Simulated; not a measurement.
# Cl6ErRb2, PBE: a self-consistent calculation at fixed positions

Program: an electronic-structure code (development build), plane waves with its own PAW datasets. The cell is a known structure type with other elements put in, then strained and with its atoms displaced. It was generated, and needn't be a real material.

## Input

Lengths are in Å, energies in eV and positions fractional. Keys for the starting density, mixing and convergence are left out.

```yaml
crystal:
  lattice:
    - [7.625876, -0.038481, 0.042857]
    - [-3.846264, 6.513368, 0.169554]
    - [0.034746, 0.178791, 5.863975]
  atoms:
    - { symbol: Cl, position: [0.189221, 0.828936, 0.27062] }
    - { symbol: Cl, position: [0.14817, 0.37787, 0.290315] }
    - { symbol: Cl, position: [0.668044, 0.848335, 0.221303] }
    - { symbol: Cl, position: [0.80232, 0.159751, 0.75978] }
    - { symbol: Cl, position: [0.328641, 0.16741, 0.741349] }
    - { symbol: Cl, position: [0.8136, 0.664037, 0.698608] }
    - { symbol: Er, position: [0.002175, 0.999773, 0.000859] }
    - { symbol: Rb, position: [0.647235, 0.278665, 0.242031] }
    - { symbol: Rb, position: [0.331504, 0.641183, 0.745386] }
kpoints:
  mp_grid: { grid: [3, 3, 3], shift: [0.0, 0.0, 0.0] }
magnetization:
  spin_polarized: false
scf:
  occupations: { method: fermi_dirac }
  lower_state_search: "off"
hamiltonian:
  pseudopotentials: { kind: paw }
  xc: pbe
basis:
  ecutwfc: 420
```

## Result

- Free energy: -25112.5470 eV per cell, -2790.2830 eV per atom (its zero depends on the PAW datasets)
- Energy extrapolated to zero smearing: -25112.1403 eV per cell
- Valence electrons: 82
- k-points at the start of the run: 14
- Spin: not polarised

Electrons near each atom are the smooth valence density's integral over a sphere (radii in Å: Cl 1.28, Er 1.40, Rb 1.40). The spheres may overlap, only waves up to 11 Å⁻¹ are summed, and the values aren't ionic charges.

| Atom | Electrons |
|---|---|
| Cl 1 | 6.12 |
| Cl 2 | 6.10 |
| Cl 3 | 6.19 |
| Cl 4 | 6.14 |
| Cl 5 | 6.18 |
| Cl 6 | 6.10 |
| Er 7 | 19.82 |
| Rb 8 | 7.44 |
| Rb 9 | 7.43 |

Long-wave Fourier components of the smooth valence density, as its integral over the cell times exp(-iG·r), in electrons:

| h k l | d, Å | Re | Im |
|---|---|---|---|
| 1 -1 0 | 6.604 | 14.4 | 2.71 |
| 1 0 0 | 6.543 | 16.0 | -0.01 |
| 0 1 0 | 6.485 | 18.8 | -0.61 |
| 0 0 1 | 5.856 | 16.1 | -0.05 |
| 0 1 1 | 4.482 | 18.9 | -2.56 |
| 1 0 1 | 4.454 | 16.2 | 0.98 |
| 1 -1 -1 | 4.426 | 16.6 | -3.46 |
| 1 -1 1 | 4.338 | 16.5 | 5.86 |
| 1 0 -1 | 4.278 | 14.5 | 2.32 |
| 0 1 -1 | 4.222 | 19.9 | 0.98 |
| 2 -1 0 | 3.813 | 17.5 | 0.80 |
| 1 -2 0 | 3.778 | 17.8 | -6.67 |
| 1 1 0 | 3.744 | 17.0 | 4.10 |
| 2 -2 0 | 3.302 | 0.49 | -2.21 |

This state isn't known to be the ground state.
